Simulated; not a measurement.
# Na4Zn2As4, r2SCAN: a self-consistent calculation at fixed positions

Program: an electronic-structure code (development build), plane waves with its own PAW datasets. The cell is a known structure type with other elements put in, at an estimated volume. It was generated, and needn't be a real material.

## Input

Lengths are in Å, energies in eV and positions fractional. Keys for the starting density, mixing and convergence are left out.

```yaml
crystal:
  lattice:
    - [0.0, 0.0, 6.017819]
    - [6.367484, 0.0, 0.0]
    - [3.183742, 6.1771, -3.00891]
  atoms:
    - { symbol: Na, position: [0.3597, 0.83148, 0.7194] }
    - { symbol: Na, position: [0.6403, 0.16852, 0.2806] }
    - { symbol: Na, position: [0.1403, 0.55088, 0.2806] }
    - { symbol: Na, position: [0.8597, 0.44912, 0.7194] }
    - { symbol: Zn, position: [0.25, 0.0, 0.0] }
    - { symbol: Zn, position: [0.75, 0.0, 0.0] }
    - { symbol: As, position: [0.10649, 0.09359, 0.21298] }
    - { symbol: As, position: [0.89351, 0.90641, 0.78702] }
    - { symbol: As, position: [0.39351, 0.30657, 0.78702] }
    - { symbol: As, position: [0.60649, 0.69343, 0.21298] }
kpoints:
  mp_grid: { grid: [4, 3, 3], shift: [0.5, 0.0, 0.5] }
magnetization:
  spin_polarized: false
scf:
  occupations: { method: fermi_dirac, width: 0.015 }
  lower_state_search: "off"
hamiltonian:
  pseudopotentials: { kind: paw }
  xc: r2scan
basis:
  ecutwfc: 500
```

## Result

- Free energy: -32066.3116 eV per cell, -3206.6312 eV per atom (its zero depends on the PAW datasets)
- Energy extrapolated to zero smearing: -32066.3087 eV per cell
- Valence electrons: 120
- k-points at the start of the run: 12
- Spin: not polarised

Electrons near each atom are the smooth valence density's integral over a sphere (radii in Å: Na 1.40, Zn 1.40, As 1.40). The spheres may overlap, only waves up to 11 Å⁻¹ are summed, and the values aren't ionic charges.

| Atom | Electrons |
|---|---|
| Na 1 | 8.24 |
| Na 2 | 8.24 |
| Na 3 | 8.24 |
| Na 4 | 8.24 |
| Zn 5 | 11.72 |
| Zn 6 | 11.72 |
| As 7 | 14.06 |
| As 8 | 14.06 |
| As 9 | 14.06 |
| As 10 | 14.06 |

Long-wave Fourier components of the smooth valence density, as its integral over the cell times exp(-iG·r), in electrons:

| h k l | d, Å | Re | Im |
|---|---|---|---|
| 0 0 1 | 6.177 | 28.0 | 0.00 |
| 0 1 0 | 5.660 | 26.8 | 0.00 |
| 0 1 1 | 5.660 | 26.8 | 0.00 |
| 1 1 1 | 3.570 | -15.5 | 0.00 |
| 1 -1 0 | 3.570 | 15.5 | 0.00 |
| 1 1 -1 | 3.570 | 15.5 | 0.00 |
| 1 -1 -2 | 3.570 | -15.5 | 0.00 |
| 0 1 2 | 3.458 | 21.1 | 0.00 |
| 0 1 -1 | 3.458 | 21.1 | 0.00 |
| 0 2 1 | 3.184 | -36.6 | 0.00 |
| 0 0 2 | 3.089 | -44.3 | 0.00 |
| 2 0 -1 | 3.009 | 50.2 | 0.00 |
| 0 2 0 | 2.830 | 12.7 | 0.00 |
| 0 2 2 | 2.830 | 12.7 | 0.00 |

This state isn't known to be the ground state.
